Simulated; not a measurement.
# YbIn5Co, PBE +U: a self-consistent calculation at fixed positions

Program: an electronic-structure code (development build), plane waves with its own PAW datasets. The cell matches entry 1536992 of the Crystallography Open Database, at 0.996 times its volume per atom.

## Input

Lengths are in Å, energies in eV and positions fractional. Keys for the starting density, mixing and convergence are left out.

```yaml
crystal:
  lattice:
    - [4.5534532, 0.0, 0.0]
    - [0.0, 4.5534532, 0.0]
    - [0.0, 0.0, 7.4239565]
  atoms:
    - { symbol: Yb, position: [0.0, 0.0, 0.0], spin: 1.0 }
    - { symbol: In, position: [0.5, 0.5, 0.0], spin: 0.0 }
    - { symbol: In, position: [0.5, 0.0, 0.30469], spin: 0.0 }
    - { symbol: In, position: [0.0, 0.5, 0.30469], spin: 0.0 }
    - { symbol: In, position: [0.5, 0.0, 0.69531], spin: 0.0 }
    - { symbol: In, position: [0.0, 0.5, 0.69531], spin: 0.0 }
    - { symbol: Co, position: [0.0, 0.0, 0.5], spin: -3.0 }
kpoints:
  mp_grid: { grid: [4, 4, 3], shift: [0.0, 0.0, 0.5] }
magnetization:
  spin_polarized: true
scf:
  occupations: { method: fermi_dirac, width: 0.0528 }
hamiltonian:
  pseudopotentials: { kind: paw }
  xc: pbe
  hubbard:
    projectors: all-electron-ortho-atomic
    sites:
      - { species: Co, l: d, u_eff: 4.34 }
      - { species: Yb, l: f, u_eff: 2.42 }
basis:
  ecutwfc: 420
```

## Result

- Free energy: -46908.8607 eV per cell, -6701.2658 eV per atom (its zero depends on the PAW datasets)
- Energy extrapolated to zero smearing: -46908.8531 eV per cell
- Valence electrons: 106
- k-points at the start of the run: 12
- Spin: collinear
- Total spin moment of the cell: about -1.7 μB

Electrons near each atom are the smooth valence density's integral over a sphere (radii in Å: Yb 1.40, In 1.40, Co 1.39). The spheres may overlap, only waves up to 11 Å⁻¹ are summed, and the values aren't ionic charges. The spin moments are the program's own, from other spheres that don't overlap.

| Atom | Electrons | Spin moment, μB |
|---|---|---|
| Yb 1 | 22.16 | 0.00 |
| In 2 | 11.51 | -0.01 |
| In 3 | 11.57 | 0.01 |
| In 4 | 11.57 | 0.01 |
| In 5 | 11.57 | 0.01 |
| In 6 | 11.57 | 0.01 |
| Co 7 | 16.55 | -1.79 |

Long-wave Fourier components of the smooth valence density, as its integral over the cell times exp(-iG·r), in electrons:

| h k l | d, Å | Re | Im |
|---|---|---|---|
| 0 0 1 | 7.424 | 2.13 | 0.00 |
| 0 1 0 | 4.553 | 24.7 | 0.00 |
| 1 0 0 | 4.553 | 24.7 | 0.00 |
| 0 1 1 | 3.881 | -4.50 | 0.00 |
| 0 1 -1 | 3.881 | -4.50 | 0.00 |
| 1 0 1 | 3.881 | -4.50 | 0.00 |
| 1 0 -1 | 3.881 | -4.50 | 0.00 |
| 0 0 2 | 3.712 | 13.7 | 0.00 |
| 1 1 0 | 3.220 | 6.05 | 0.00 |
| 1 -1 0 | 3.220 | 6.05 | 0.00 |
| 1 1 1 | 2.954 | 21.3 | 0.00 |
| 1 1 -1 | 2.954 | 21.3 | 0.00 |
| 1 -1 1 | 2.954 | 21.3 | 0.00 |
| 1 -1 -1 | 2.954 | 21.3 | 0.00 |

This state isn't known to be the ground state.
